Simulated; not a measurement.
# N2C6H6, a composed functional: a self-consistent calculation at fixed positions

Program: an electronic-structure code (development build), plane waves with its own PAW datasets. The system is an isolated atom, molecule or cluster in a periodic box.

## Input

Lengths are in Å, energies in eV and positions fractional. Keys for the starting density, mixing and convergence are left out.

```yaml
crystal:
  lattice:
    - [14.281577, 0.0, 0.0]
    - [0.0, 12.42559, 0.0]
    - [0.0, 0.0, 15.459026]
  atoms:
    - { symbol: "N", position: [0.533213673, 0.508308792, 0.516794351] }
    - { symbol: C, position: [0.587297763, 0.516524927, 0.449906781] }
    - { symbol: C, position: [0.553178873, 0.565183946, 0.3729828] }
    - { symbol: C, position: [0.46612752, 0.585983929, 0.366256329] }
    - { symbol: "N", position: [0.397775569, 0.571393649, 0.434477233] }
    - { symbol: C, position: [0.445693347, 0.541430699, 0.513014719] }
    - { symbol: C, position: [0.384541737, 0.519289308, 0.598308249] }
    - { symbol: C, position: [0.392617128, 0.426460968, 0.641002233] }
    - { symbol: H, position: [0.667815971, 0.507755996, 0.456556717] }
    - { symbol: H, position: [0.605125821, 0.580930489, 0.306882969] }
    - { symbol: H, position: [0.419894213, 0.61819825, 0.30946796] }
    - { symbol: H, position: [0.332184029, 0.576879631, 0.608045308] }
    - { symbol: H, position: [0.353610787, 0.424207453, 0.693117031] }
    - { symbol: H, position: [0.446523401, 0.38180175, 0.624232449] }
kpoints:
  mp_grid: { grid: [1, 1, 1], shift: [0.0, 0.0, 0.0] }
magnetization:
  spin_polarized: false
scf:
  occupations: { method: fixed }
  lower_state_search: "off"
hamiltonian:
  pseudopotentials: { kind: paw }
  xc: { exchange: r2scan, correlation: pbesol }
basis:
  ecutwfc: 500
```

## Result

- Free energy: -2380.1782 eV per cell, -170.0127 eV per atom (its zero depends on the PAW datasets)
- Valence electrons: 40
- k-points at the start of the run: 1
- Spin: not polarised

Electrons near each atom are the smooth valence density's integral over a sphere (radii in Å: N 1.02, C 1.06, H 0.66). The spheres may overlap, only waves up to 11 Å⁻¹ are summed, and the values aren't ionic charges.

| Atom | Electrons |
|---|---|
| N 1 | 5.63 |
| C 2 | 4.82 |
| C 3 | 4.75 |
| C 4 | 4.75 |
| N 5 | 5.16 |
| C 6 | 4.72 |
| C 7 | 4.56 |
| C 8 | 4.82 |
| H 9 | 0.80 |
| H 10 | 0.69 |
| H 11 | 0.79 |
| H 12 | 0.94 |
| H 13 | 1.03 |
| H 14 | 1.02 |

Long-wave Fourier components of the smooth valence density, as its integral over the cell times exp(-iG·r), in electrons:

| h k l | d, Å | Re | Im |
|---|---|---|---|
| 0 0 1 | 15.459 | -31.6 | -2.58 |
| 1 0 0 | 14.282 | -33.3 | -6.83 |
| 0 1 0 | 12.426 | -36.0 | 6.54 |
| 1 0 1 | 10.490 | 31.2 | 7.91 |
| 1 0 -1 | 10.490 | 21.7 | 1.49 |
| 0 1 1 | 9.685 | 34.7 | -3.34 |
| 0 1 -1 | 9.685 | 22.7 | -7.33 |
| 1 1 0 | 9.374 | 30.3 | -0.04 |
| 1 -1 0 | 9.374 | 29.7 | 11.5 |
| 1 1 1 | 8.016 | -34.3 | -3.15 |
| 1 1 -1 | 8.016 | -15.2 | 4.53 |
| 1 -1 1 | 8.016 | -22.5 | -9.85 |
| 1 -1 -1 | 8.016 | -24.1 | -7.19 |
| 0 0 2 | 7.729 | 13.4 | 3.51 |

This state isn't known to be the ground state.
